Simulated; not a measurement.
# W2CoB2, r2SCAN: a self-consistent calculation at fixed positions

Program: an electronic-structure code (development build), plane waves with its own PAW datasets. The cell is a crystal's, with a point defect. It was generated, and needn't be a real material.

## Input

Lengths are in Å, energies in eV and positions fractional. Keys for the starting density, mixing and convergence are left out.

```yaml
crystal:
  lattice:
    - [-0.001013, -0.005136, 3.252841]
    - [3.609949, -2.327133, 1.628969]
    - [3.612643, 2.329745, -1.63122]
  atoms:
    - { symbol: W, position: [0.063735, 0.963844, 0.025204] }
    - { symbol: Co, position: [0.456879, 0.681107, 0.693675] }
    - { symbol: W, position: [0.512899, 0.296208, 0.300259] }
    - { symbol: B, position: [0.796893, 0.711404, 0.281595] }
    - { symbol: B, position: [0.163406, 0.316089, 0.703088] }
kpoints:
  mp_grid: { grid: [7, 5, 5], shift: [0.0, 0.5, 0.5] }
magnetization:
  spin_polarized: false
scf:
  occupations: { method: gaussian, width: 0.051 }
  lower_state_search: "off"
hamiltonian:
  pseudopotentials: { kind: paw }
  xc: r2scan
basis:
  ecutwfc: 500
```

## Result

- Free energy: -26237.8910 eV per cell, -5247.5782 eV per atom (its zero depends on the PAW datasets)
- Energy extrapolated to zero smearing: -26237.8880 eV per cell
- Valence electrons: 51
- k-points at the start of the run: 88
- Spin: not polarised

Electrons near each atom are the smooth valence density's integral over a sphere (radii in Å: W 1.40, Co 1.39, B 1.15). The spheres may overlap, only waves up to 11 Å⁻¹ are summed, and the values aren't ionic charges.

| Atom | Electrons |
|---|---|
| W 1 | 13.27 |
| Co 2 | 16.95 |
| W 3 | 12.65 |
| B 4 | 3.50 |
| B 5 | 3.11 |

Long-wave Fourier components of the smooth valence density, as its integral over the cell times exp(-iG·r), in electrons:

| h k l | d, Å | Re | Im |
|---|---|---|---|
| 0 0 1 | 3.912 | 0.61 | 2.73 |
| 0 1 0 | 3.909 | -0.62 | 6.10 |
| 0 1 1 | 3.611 | -4.57 | -4.22 |
| 1 0 -1 | 2.967 | 7.13 | 3.43 |
| 1 1 0 | 2.965 | 15.3 | -4.24 |
| 1 1 -1 | 2.670 | -10.7 | -3.88 |
| 1 0 0 | 2.662 | -10.9 | -5.07 |
| 0 1 -1 | 2.326 | 19.2 | 3.14 |
| 1 0 -2 | 2.148 | 17.6 | -2.37 |
| 1 2 0 | 2.146 | 12.4 | 6.63 |
| 1 -1 -1 | 2.143 | 17.2 | -4.64 |
| 1 1 1 | 2.143 | 13.0 | 4.65 |
| 0 1 2 | 2.139 | 17.0 | -2.06 |
| 0 2 1 | 2.138 | 16.7 | 0.63 |

This state isn't known to be the ground state.
